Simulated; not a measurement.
# Se4As3, a composed functional: a self-consistent calculation at fixed positions

Program: an electronic-structure code (development build), plane waves with its own PAW datasets. The system is an isolated atom, molecule or cluster in a periodic box.

## Input

Lengths are in Å, energies in eV and positions fractional. Keys for the starting density, mixing and convergence are left out.

```yaml
crystal:
  lattice:
    - [17.000184, 0.0, 0.0]
    - [0.0, 17.000184, 0.0]
    - [0.0, 0.0, 17.000184]
  atoms:
    - { symbol: Se, position: [0.5, 0.5, 0.5] }
    - { symbol: As, position: [0.484838621, 0.409111858, 0.405356248] }
    - { symbol: As, position: [0.373749482, 0.522410464, 0.522262912] }
    - { symbol: Se, position: [0.358588103, 0.386701394, 0.427619159] }
    - { symbol: As, position: [0.373749482, 0.295813253, 0.522262912] }
    - { symbol: Se, position: [0.5, 0.273402788, 0.5] }
    - { symbol: Se, position: [0.358588103, 0.613298606, 0.427619159] }
kpoints:
  mp_grid: { grid: [1, 1, 1], shift: [0.0, 0.0, 0.0] }
magnetization:
  spin_polarized: true
scf:
  occupations: { method: fermi_dirac }
hamiltonian:
  pseudopotentials: { kind: paw }
  xc:
    exchange: { pbe: { weight: 1.0, kappa: 0.891, mu: 0.2237 } }
    correlation: pbesol
basis:
  ecutwfc: 420
```

## Result

- Free energy: -36508.8545 eV per cell, -5215.5506 eV per atom (its zero depends on the PAW datasets)
- Energy extrapolated to zero smearing: -36508.7752 eV per cell
- Valence electrons: 109
- k-points at the start of the run: 1
- Spin: collinear
- Total spin moment of the cell: about -0.8 μB

Electrons near each atom are the smooth valence density's integral over a sphere (radii in Å: Se 1.40, As 1.40). The spheres may overlap, only waves up to 11 Å⁻¹ are summed, and the values aren't ionic charges. The spin moments are the program's own, from other spheres that don't overlap.

| Atom | Electrons | Spin moment, μB |
|---|---|---|
| Se 1 | 15.27 | -0.01 |
| As 2 | 14.17 | -0.02 |
| As 3 | 14.16 | -0.01 |
| Se 4 | 15.30 | -0.01 |
| As 5 | 14.17 | -0.13 |
| Se 6 | 15.01 | -0.08 |
| Se 7 | 14.95 | -0.01 |

Long-wave Fourier components of the smooth valence density, as its integral over the cell times exp(-iG·r), in electrons:

| h k l | d, Å | Re | Im |
|---|---|---|---|
| 0 0 1 | 17.000 | -101 | -18.0 |
| 0 1 0 | 17.000 | -73.1 | -35.5 |
| 1 0 0 | 17.000 | -86.8 | -46.9 |
| 0 1 1 | 12.021 | 64.7 | 48.1 |
| 0 1 -1 | 12.021 | 70.0 | 18.9 |
| 1 0 1 | 12.021 | 72.3 | 57.2 |
| 1 0 -1 | 12.021 | 89.4 | 29.5 |
| 1 1 0 | 12.021 | 48.6 | 64.1 |
| 1 -1 0 | 12.021 | 66.8 | 1.14 |
| 1 1 1 | 9.815 | -34.6 | -71.7 |
| 1 1 -1 | 9.815 | -54.3 | -47.5 |
| 1 -1 1 | 9.815 | -58.3 | -10.9 |
| 1 -1 -1 | 9.815 | -65.7 | 10.2 |
| 0 0 2 | 8.500 | 81.1 | 29.2 |

This state isn't known to be the ground state.
